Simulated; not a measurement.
# Au5ZnSe, a composed functional: a self-consistent calculation at fixed positions

Program: an electronic-structure code (development build), plane waves with its own PAW datasets. The cell is a known structure type with other elements put in, then strained and with its atoms displaced. It was generated, and needn't be a real material.

## Input

Lengths are in Å, energies in eV and positions fractional. Keys for the starting density, mixing and convergence are left out.

```yaml
crystal:
  lattice:
    - [4.254282, -0.012318, 0.012699]
    - [-0.012318, 4.17022, -0.07419]
    - [0.022304, -0.130303, 7.297256]
  atoms:
    - { symbol: Au, position: [0.513386, 0.01138, 0.73287] }
    - { symbol: Au, position: [0.013295, 0.493558, 0.672307] }
    - { symbol: Au, position: [0.480061, 0.993736, 0.309809] }
    - { symbol: Au, position: [0.996588, 0.485904, 0.244748] }
    - { symbol: Au, position: [0.009324, 0.040116, 0.978376] }
    - { symbol: Zn, position: [0.520245, 0.4653, 0.002776] }
    - { symbol: Se, position: [0.99596, 0.005467, 0.511933] }
kpoints:
  mp_grid: { grid: [4, 4, 3], shift: [0.0, 0.0, 0.5] }
magnetization:
  spin_polarized: false
scf:
  occupations: { method: gaussian, width: 0.0302 }
  lower_state_search: "off"
hamiltonian:
  pseudopotentials: { kind: paw }
  xc:
    exchange: { pbe: { weight: 1.0, kappa: 0.612, mu: 0.1379 } }
    correlation: { pbe: { weight: 1.0, beta: 0.0588 } }
basis:
  ecutwfc: 420
```

## Result

- Free energy: -73795.8518 eV per cell, -10542.2645 eV per atom (its zero depends on the PAW datasets)
- Energy extrapolated to zero smearing: -73795.8514 eV per cell
- Valence electrons: 123
- k-points at the start of the run: 26
- Spin: not polarised

Electrons near each atom are the smooth valence density's integral over a sphere (radii in Å: Au 1.40, Zn 1.40, Se 1.40). The spheres may overlap, only waves up to 11 Å⁻¹ are summed, and the values aren't ionic charges.

| Atom | Electrons |
|---|---|
| Au 1 | 17.91 |
| Au 2 | 18.00 |
| Au 3 | 17.83 |
| Au 4 | 17.83 |
| Au 5 | 17.82 |
| Zn 6 | 11.11 |
| Se 7 | 15.47 |

Long-wave Fourier components of the smooth valence density, as its integral over the cell times exp(-iG·r), in electrons:

| h k l | d, Å | Re | Im |
|---|---|---|---|
| 0 0 1 | 7.294 | -2.18 | 2.33 |
| 1 0 0 | 4.254 | 17.9 | -0.80 |
| 0 1 0 | 4.168 | 17.4 | -8.56 |
| 1 0 1 | 3.684 | -8.56 | 1.48 |
| 0 1 -1 | 3.676 | -9.74 | -10.1 |
| 1 0 -1 | 3.665 | -5.91 | 0.77 |
| 0 0 2 | 3.647 | -10.0 | -4.24 |
| 0 1 1 | 3.565 | -7.27 | 0.36 |
| 1 -1 0 | 2.986 | -16.3 | 1.42 |
| 1 1 0 | 2.969 | -15.9 | -3.78 |
| 0 1 -2 | 2.794 | 11.1 | -19.6 |
| 1 -1 1 | 2.792 | 15.9 | 1.14 |
| 1 0 2 | 2.777 | 14.9 | -12.1 |
| 1 1 -1 | 2.770 | 22.2 | -4.78 |

This state isn't known to be the ground state.
